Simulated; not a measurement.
# Sn3Ag3Lu3, a composed functional: a self-consistent calculation at fixed positions

Program: an electronic-structure code (development build), plane waves with its own PAW datasets. The cell is a known structure type with other elements put in, at an estimated volume, with no exact symmetry. It was generated, and needn't be a real material.

## Input

Lengths are in Å, energies in eV and positions fractional. Keys for the starting density, mixing and convergence are left out.

```yaml
crystal:
  lattice:
    - [3.70696476, 6.48348362, -0.04670219]
    - [-3.65781272, 6.45510554, 0.07434883]
    - [-0.07148245, 0.00942616, 4.33069988]
  atoms:
    - { symbol: Sn, position: [0.00657, 0.00069, 0.002512] }
    - { symbol: Ag, position: [0.248886, 0.757894, 0.497829] }
    - { symbol: Ag, position: [0.75643, 0.998884, 0.50335] }
    - { symbol: Ag, position: [0.007686, 0.251126, 0.506766] }
    - { symbol: Lu, position: [0.578105, 0.422243, 0.007739] }
    - { symbol: Lu, position: [0.41972, 0.003046, 0.005826] }
    - { symbol: Lu, position: [0.002521, 0.581759, 0.002316] }
    - { symbol: Sn, position: [0.333184, 0.334431, 0.505035] }
    - { symbol: Sn, position: [0.666759, 0.671538, 0.498923] }
kpoints:
  mp_grid: { grid: [3, 3, 4], shift: [0.5, 0.5, 0.0] }
magnetization:
  spin_polarized: false
scf:
  occupations: { method: fermi_dirac }
  lower_state_search: "off"
hamiltonian:
  pseudopotentials: { kind: paw }
  xc:
    exchange: { pbe: { weight: 1.0, kappa: 0.95, mu: 0.1701 } }
    correlation: pbesol
basis:
  ecutwfc: 420
```

## Result

- Free energy: -84710.2995 eV per cell, -9412.2555 eV per atom (its zero depends on the PAW datasets)
- Energy extrapolated to zero smearing: -84710.2669 eV per cell
- Valence electrons: 174
- k-points at the start of the run: 19
- Spin: not polarised

Electrons near each atom are the smooth valence density's integral over a sphere (radii in Å: Sn 1.40, Ag 1.40, Lu 1.40). The spheres may overlap, only waves up to 11 Å⁻¹ are summed, and the values aren't ionic charges.

| Atom | Electrons |
|---|---|
| Sn 1 | 12.43 |
| Ag 2 | 18.12 |
| Ag 3 | 18.10 |
| Ag 4 | 18.12 |
| Lu 5 | 22.78 |
| Lu 6 | 22.81 |
| Lu 7 | 22.80 |
| Sn 8 | 12.50 |
| Sn 9 | 12.49 |

Long-wave Fourier components of the smooth valence density, as the integral over the cell of the density times exp(-iG·r), in electrons:

| h k l | d, Å | Re | Im |
|---|---|---|---|
| 1 1 0 | 6.469 | -0.35 | -0.22 |
| 1 0 0 | 6.420 | 0.90 | -1.98 |
| 0 1 0 | 6.377 | 1.17 | 0.34 |
| 0 0 1 | 4.329 | 4.07 | -1.17 |
| 2 1 0 | 3.734 | -10.1 | 6.07 |
| 1 2 0 | 3.709 | -8.06 | -5.58 |
| 1 -1 0 | 3.681 | -6.84 | -6.53 |
| 1 0 -1 | 3.634 | -10.1 | -1.73 |
| 0 1 1 | 3.634 | -9.48 | 0.12 |
| 1 1 1 | 3.605 | -9.09 | 0.12 |
| 1 1 -1 | 3.590 | -8.66 | 1.21 |
| 1 0 1 | 3.546 | -10.2 | 1.25 |
| 0 1 -1 | 3.531 | -11.0 | -0.61 |
| 2 2 0 | 3.235 | 23.7 | -0.16 |

This state isn't known to be the ground state.
